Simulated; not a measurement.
# P8Cs6, a composed functional: a self-consistent calculation at fixed positions

Program: an electronic-structure code (development build), plane waves with its own PAW datasets. The cell is a known structure type with other elements put in, then strained and with its atoms displaced. It was generated, and needn't be a real material.

## Input

Lengths are in Å, energies in eV and positions fractional. Keys for the starting density, mixing and convergence are left out.

```yaml
crystal:
  lattice:
    - [-4.565714, 4.570436, 4.571154]
    - [4.534912, -4.663156, 4.633073]
    - [4.545411, 4.642853, -4.663874]
  atoms:
    - { symbol: P, position: [0.18459, 0.19619, 0.174784] }
    - { symbol: P, position: [0.876363, 0.513989, 0.984045] }
    - { symbol: P, position: [0.536284, 0.027362, 0.3373] }
    - { symbol: P, position: [0.989291, 0.812901, 0.461444] }
    - { symbol: P, position: [0.344351, 0.494095, 0.009641] }
    - { symbol: P, position: [0.687203, 0.659635, 0.687055] }
    - { symbol: P, position: [0.014104, 0.33842, 0.50744] }
    - { symbol: P, position: [0.508247, 0.9767, 0.829029] }
    - { symbol: Cs, position: [0.248385, 0.608769, 0.372414] }
    - { symbol: Cs, position: [0.379416, 0.28678, 0.618281] }
    - { symbol: Cs, position: [0.757861, 0.874213, 0.122503] }
    - { symbol: Cs, position: [0.160354, 0.783966, 0.878211] }
    - { symbol: Cs, position: [0.634015, 0.40458, 0.253539] }
    - { symbol: Cs, position: [0.875477, 0.124756, 0.767718] }
kpoints:
  mp_grid: { grid: [3, 3, 3], shift: [0.5, 0.5, 0.5] }
magnetization:
  spin_polarized: false
scf:
  occupations: { method: methfessel_paxton, width: 0.0703 }
  lower_state_search: "off"
hamiltonian:
  pseudopotentials: { kind: paw }
  xc:
    exchange: { pbe: { weight: 1.0, kappa: 0.691, mu: 0.2757 } }
    correlation: { pbe: { weight: 1.0, beta: 0.0475 } }
basis:
  ecutwfc: 420
```

## Result

- Free energy: -40486.2848 eV per cell, -2891.8775 eV per atom (its zero depends on the PAW datasets)
- Energy extrapolated to zero smearing: -40486.2845 eV per cell
- Valence electrons: 94
- k-points at the start of the run: 14
- Spin: not polarised

Electrons near each atom are the smooth valence density's integral over a sphere (radii in Å: P 1.39, Cs 1.40). The spheres may overlap, only waves up to 11 Å⁻¹ are summed, and the values aren't ionic charges.

| Atom | Electrons |
|---|---|
| P 1 | 4.17 |
| P 2 | 4.08 |
| P 3 | 4.05 |
| P 4 | 4.11 |
| P 5 | 4.11 |
| P 6 | 4.15 |
| P 7 | 4.09 |
| P 8 | 4.12 |
| Cs 9 | 6.79 |
| Cs 10 | 6.78 |
| Cs 11 | 6.79 |
| Cs 12 | 6.77 |
| Cs 13 | 6.78 |
| Cs 14 | 6.78 |

Long-wave Fourier components of the smooth valence density, as its integral over the cell times exp(-iG·r), in electrons:

| h k l | d, Å | Re | Im |
|---|---|---|---|
| 0 1 -1 | 6.577 | 3.25 | 0.21 |
| 1 0 -1 | 6.486 | 0.47 | 0.60 |
| 1 -1 0 | 6.481 | 2.24 | 2.14 |
| 0 0 1 | 6.452 | 0.85 | -0.73 |
| 1 0 0 | 6.446 | 0.16 | -0.02 |
| 0 1 0 | 6.442 | -2.87 | 0.51 |
| 1 -1 1 | 4.606 | -1.25 | -0.81 |
| 1 1 -1 | 4.601 | -2.21 | -3.95 |
| 1 -1 -1 | 4.540 | 0.15 | 1.84 |
| 1 1 -2 | 3.780 | -2.97 | -7.04 |
| 1 -2 1 | 3.778 | -1.92 | -8.25 |
| 0 1 -2 | 3.775 | 2.07 | 4.16 |
| 0 2 -1 | 3.769 | 1.42 | 8.20 |
| 1 0 -2 | 3.739 | 0.82 | -10.2 |

This state isn't known to be the ground state.
